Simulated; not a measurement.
# Rb3Sm, PBE: a self-consistent calculation at fixed positions

Program: an electronic-structure code (development build), plane waves with its own PAW datasets. The cell is a known structure type with other elements put in, then strained and with its atoms displaced. It was generated, and needn't be a real material.

## Input

Lengths are in Å, energies in eV and positions fractional. Keys for the starting density, mixing and convergence are left out.

```yaml
crystal:
  lattice:
    - [5.365113, 0.01968, 0.193582]
    - [0.01968, 5.495147, -0.119695]
    - [0.193582, -0.119695, 5.545757]
  atoms:
    - { symbol: Rb, position: [0.039432, 0.50817, 0.559021] }
    - { symbol: Rb, position: [0.486358, 0.017944, 0.517735] }
    - { symbol: Rb, position: [0.535864, 0.464269, 0.955965] }
    - { symbol: Sm, position: [0.063531, 0.996138, 0.005907] }
kpoints:
  mp_grid: { grid: [4, 4, 3], shift: [0.5, 0.0, 0.0] }
magnetization:
  spin_polarized: false
scf:
  occupations: { method: fermi_dirac }
  lower_state_search: "off"
hamiltonian:
  pseudopotentials: { kind: paw }
  xc: pbe
basis:
  ecutwfc: 420
```

## Result

- Free energy: -18038.1113 eV per cell, -4509.5278 eV per atom (its zero depends on the PAW datasets)
- Energy extrapolated to zero smearing: -18037.5961 eV per cell
- Valence electrons: 43
- k-points at the start of the run: 24
- Spin: not polarised

Electrons near each atom are the smooth valence density's integral over a sphere (radii in Å: Rb 1.40, Sm 1.40). The spheres may overlap, only waves up to 11 Å⁻¹ are summed, and the values aren't ionic charges.

| Atom | Electrons |
|---|---|
| Rb 1 | 7.52 |
| Rb 2 | 7.52 |
| Rb 3 | 7.52 |
| Sm 4 | 13.72 |

Long-wave Fourier components of the smooth valence density, as its integral over the cell times exp(-iG·r), in electrons:

| h k l | d, Å | Re | Im |
|---|---|---|---|
| 0 0 1 | 5.531 | 6.38 | 4.56 |
| 0 1 0 | 5.491 | 6.24 | -1.59 |
| 1 0 0 | 5.355 | 5.06 | -5.61 |
| 1 0 1 | 3.992 | 5.26 | -1.83 |
| 0 1 -1 | 3.985 | 4.98 | 2.63 |
| 1 1 0 | 3.852 | 4.65 | -2.17 |
| 1 -1 0 | 3.816 | 3.89 | -6.57 |
| 0 1 1 | 3.814 | 5.46 | -3.58 |
| 1 0 -1 | 3.717 | 4.95 | -0.83 |
| 1 -1 1 | 3.267 | 21.1 | -6.94 |
| 1 1 1 | 3.192 | 20.5 | -5.81 |
| 1 1 -1 | 3.131 | 21.2 | -3.57 |
| 1 -1 -1 | 3.028 | 19.3 | -4.12 |
| 0 0 2 | 2.766 | 17.6 | -1.93 |

This state isn't known to be the ground state.
